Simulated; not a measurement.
# Hg2Se2, PBE with spin-orbit coupling: a self-consistent calculation at fixed positions

Program: an electronic-structure code (development build), plane waves with its own PAW datasets. The cell is strained, with displaced atoms. It was generated, and needn't be a real material.

## Input

Lengths are in Å, energies in eV and positions fractional. Keys for the starting density, mixing and convergence are left out.

```yaml
crystal:
  lattice:
    - [-2.809339, 5.837309, 2.908467]
    - [2.919442, 0.0183, 2.981972]
    - [2.905254, 2.950368, 0.032488]
  atoms:
    - { symbol: Hg, position: [0.007395, 0.020975, 0.978917] }
    - { symbol: Hg, position: [0.503236, 0.508002, 0.973354] }
    - { symbol: Se, position: [0.14495, 0.369197, 0.212501] }
    - { symbol: Se, position: [0.608953, 0.860982, 0.26922] }
kpoints:
  mp_grid: { grid: [3, 5, 5], shift: [0.5, 0.5, 0.0] }
magnetization:
  noncollinear: true
  spin_orbit: true
scf:
  occupations: { method: fermi_dirac }
hamiltonian:
  pseudopotentials: { kind: paw_fr }
  xc: pbe
basis:
  ecutwfc: 420
```

## Result

- Free energy: -38646.3680 eV per cell, -9661.5920 eV per atom (its zero depends on the PAW datasets)
- Energy extrapolated to zero smearing: -38646.3670 eV per cell
- Valence electrons: 72
- k-points at the start of the run: 38
- Spin: spinor wavefunctions, with every site's spin moment under 0.01 μB

Electrons near each atom are the smooth valence density's integral over a sphere (radii in Å: Hg 1.40, Se 1.40). The spheres may overlap, only waves up to 11 Å⁻¹ are summed, and the values aren't ionic charges.

| Atom | Electrons |
|---|---|
| Hg 1 | 18.73 |
| Hg 2 | 18.93 |
| Se 3 | 15.30 |
| Se 4 | 15.27 |

Long-wave Fourier components of the smooth valence density, as its integral over the cell times exp(-iG·r), in electrons:

| h k l | d, Å | Re | Im |
|---|---|---|---|
| 1 0 0 | 6.655 | -2.36 | -2.77 |
| 0 1 0 | 3.566 | -0.55 | -0.73 |
| 1 0 1 | 3.538 | 1.26 | -1.89 |
| 0 1 1 | 3.525 | -2.14 | -4.48 |
| 1 1 1 | 3.413 | 24.9 | 24.0 |
| 1 -1 0 | 3.384 | 29.0 | 24.8 |
| 0 0 1 | 3.363 | 28.2 | -18.8 |
| 2 0 0 | 3.328 | 26.4 | -24.4 |
| 1 1 0 | 2.947 | 3.06 | -4.12 |
| 2 0 1 | 2.930 | 2.95 | 1.33 |
| 1 -1 -1 | 2.884 | 3.71 | 0.47 |
| 2 1 1 | 2.708 | 1.16 | -2.87 |
| 2 -1 0 | 2.662 | 2.55 | -2.73 |
| 1 0 -1 | 2.652 | 3.76 | -4.23 |

This state isn't known to be the ground state.
